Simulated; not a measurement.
# K2H2O8, r2SCAN: a self-consistent calculation at fixed positions

Program: an electronic-structure code (development build), plane waves with its own PAW datasets. The cell is a known structure type with other elements put in, then strained and with its atoms displaced. It was generated, and needn't be a real material.

## Input

Lengths are in Å, energies in eV and positions fractional. Keys for the starting density, mixing and convergence are left out.

```yaml
crystal:
  lattice:
    - [5.240785, -0.003922, 0.014709]
    - [-0.004746, 6.065793, 0.11847]
    - [-0.064452, 0.103134, 5.436966]
  atoms:
    - { symbol: K, position: [0.477229, 0.681035, 0.251988] }
    - { symbol: K, position: [0.487999, 0.332456, 0.748698] }
    - { symbol: H, position: [0.003695, 0.173899, 0.262035] }
    - { symbol: H, position: [0.001603, 0.809336, 0.736476] }
    - { symbol: O, position: [0.212219, 0.09833, 0.945297] }
    - { symbol: O, position: [0.779236, 0.057158, 0.589888] }
    - { symbol: O, position: [0.785973, 0.899807, 0.049594] }
    - { symbol: O, position: [0.187719, 0.914136, 0.431885] }
    - { symbol: O, position: [0.262612, 0.358708, 0.374919] }
    - { symbol: O, position: [0.745446, 0.376828, 0.107655] }
    - { symbol: O, position: [0.765722, 0.624163, 0.594884] }
    - { symbol: O, position: [0.283728, 0.636708, 0.90681] }
kpoints:
  mp_grid: { grid: [4, 3, 4], shift: [0.5, 0.5, 0.0] }
magnetization:
  spin_polarized: false
scf:
  occupations: { method: fermi_dirac }
  lower_state_search: "off"
hamiltonian:
  pseudopotentials: { kind: paw }
  xc: r2scan
basis:
  ecutwfc: 500
```

## Result

- Free energy: -7622.1370 eV per cell, -635.1781 eV per atom (its zero depends on the PAW datasets)
- Energy extrapolated to zero smearing: -7621.6603 eV per cell
- Valence electrons: 68
- k-points at the start of the run: 24
- Spin: not polarised

Electrons near each atom are the smooth valence density's integral over a sphere (radii in Å: K 1.40, H 0.66, O 0.95). The spheres may overlap, only waves up to 11 Å⁻¹ are summed, and the values aren't ionic charges.

| Atom | Electrons |
|---|---|
| K 1 | 8.14 |
| K 2 | 8.08 |
| H 3 | 0.28 |
| H 4 | 0.29 |
| O 5 | 5.14 |
| O 6 | 5.12 |
| O 7 | 5.12 |
| O 8 | 5.15 |
| O 9 | 5.22 |
| O 10 | 5.18 |
| O 11 | 5.20 |
| O 12 | 5.24 |

Long-wave Fourier components of the smooth valence density, as its integral over the cell times exp(-iG·r), in electrons:

| h k l | d, Å | Re | Im |
|---|---|---|---|
| 0 1 0 | 6.062 | -2.41 | 1.21 |
| 0 0 1 | 5.434 | 0.96 | -0.39 |
| 1 0 0 | 5.241 | -8.42 | -1.16 |
| 0 1 1 | 4.126 | 4.51 | 0.47 |
| 0 1 -1 | 3.971 | -5.38 | -1.54 |
| 1 -1 0 | 3.967 | 12.4 | 0.00 |
| 1 1 0 | 3.962 | 9.69 | 0.82 |
| 1 0 -1 | 3.789 | 0.90 | -0.39 |
| 1 0 1 | 3.755 | -3.61 | -0.85 |
| 1 -1 -1 | 3.254 | -9.92 | 1.09 |
| 1 1 1 | 3.230 | -7.45 | -1.62 |
| 1 1 -1 | 3.174 | 12.3 | -0.84 |
| 1 -1 1 | 3.156 | 5.57 | 2.55 |
| 0 2 0 | 3.031 | 0.14 | 1.34 |

This state isn't known to be the ground state.
